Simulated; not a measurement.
# Bi2Tl2, PBE: a self-consistent calculation at fixed positions

Program: an electronic-structure code (development build), plane waves with its own PAW datasets. The cell is a known structure type with other elements put in, at an estimated volume. It was generated, and needn't be a real material.

## Input

Lengths are in Å, energies in eV and positions fractional. Keys for the starting density, mixing and convergence are left out.

```yaml
crystal:
  lattice:
    - [2.476529, 4.289471, 0.0]
    - [-2.476529, 4.289471, 0.0]
    - [0.0, 0.0, 7.984857]
  atoms:
    - { symbol: Bi, position: [0.3333, 0.3334, 0.382] }
    - { symbol: Bi, position: [0.6666, 0.6667, 0.882] }
    - { symbol: Tl, position: [0.3333, 0.3334, 0.0] }
    - { symbol: Tl, position: [0.6666, 0.6667, 0.5] }
kpoints:
  mp_grid: { grid: [4, 4, 3], shift: [0.0, 0.0, 0.5] }
magnetization:
  spin_polarized: false
scf:
  occupations: { method: fermi_dirac, width: 0.0129 }
  lower_state_search: "off"
hamiltonian:
  pseudopotentials: { kind: paw }
  xc: pbe
basis:
  ecutwfc: 420
```

## Result

- Free energy: -47680.4625 eV per cell, -11920.1156 eV per atom (its zero depends on the PAW datasets)
- Energy extrapolated to zero smearing: -47680.4625 eV per cell
- Valence electrons: 56
- k-points at the start of the run: 14
- Spin: not polarised

Electrons near each atom are the smooth valence density's integral over a sphere (radii in Å: Bi 1.40, Tl 1.40). The spheres may overlap, only waves up to 11 Å⁻¹ are summed, and the values aren't ionic charges.

| Atom | Electrons |
|---|---|
| Bi 1 | 12.84 |
| Bi 2 | 12.84 |
| Tl 3 | 11.28 |
| Tl 4 | 11.28 |

Long-wave Fourier components of the smooth valence density, as its integral over the cell times exp(-iG·r), in electrons:

| h k l | d, Å | Re | Im |
|---|---|---|---|
| 0 1 0 | 4.290 | -20.0 | 0.01 |
| 1 0 0 | 4.290 | -20.0 | -0.01 |
| 1 1 0 | 4.290 | -19.9 | 0.00 |
| 0 0 2 | 3.992 | 19.5 | 20.2 |
| 0 1 1 | 3.779 | -11.4 | -2.27 |
| 0 1 -1 | 3.779 | 11.4 | -2.28 |
| 1 0 1 | 3.779 | -11.4 | -2.28 |
| 1 0 -1 | 3.779 | 11.4 | -2.27 |
| 1 1 1 | 3.779 | 11.4 | 2.27 |
| 1 1 -1 | 3.779 | -11.4 | 2.27 |
| 0 1 2 | 2.922 | -7.38 | -7.63 |
| 0 1 -2 | 2.922 | -7.37 | 7.63 |
| 1 0 2 | 2.922 | -7.37 | -7.63 |
| 1 0 -2 | 2.922 | -7.38 | 7.63 |

This state isn't known to be the ground state.
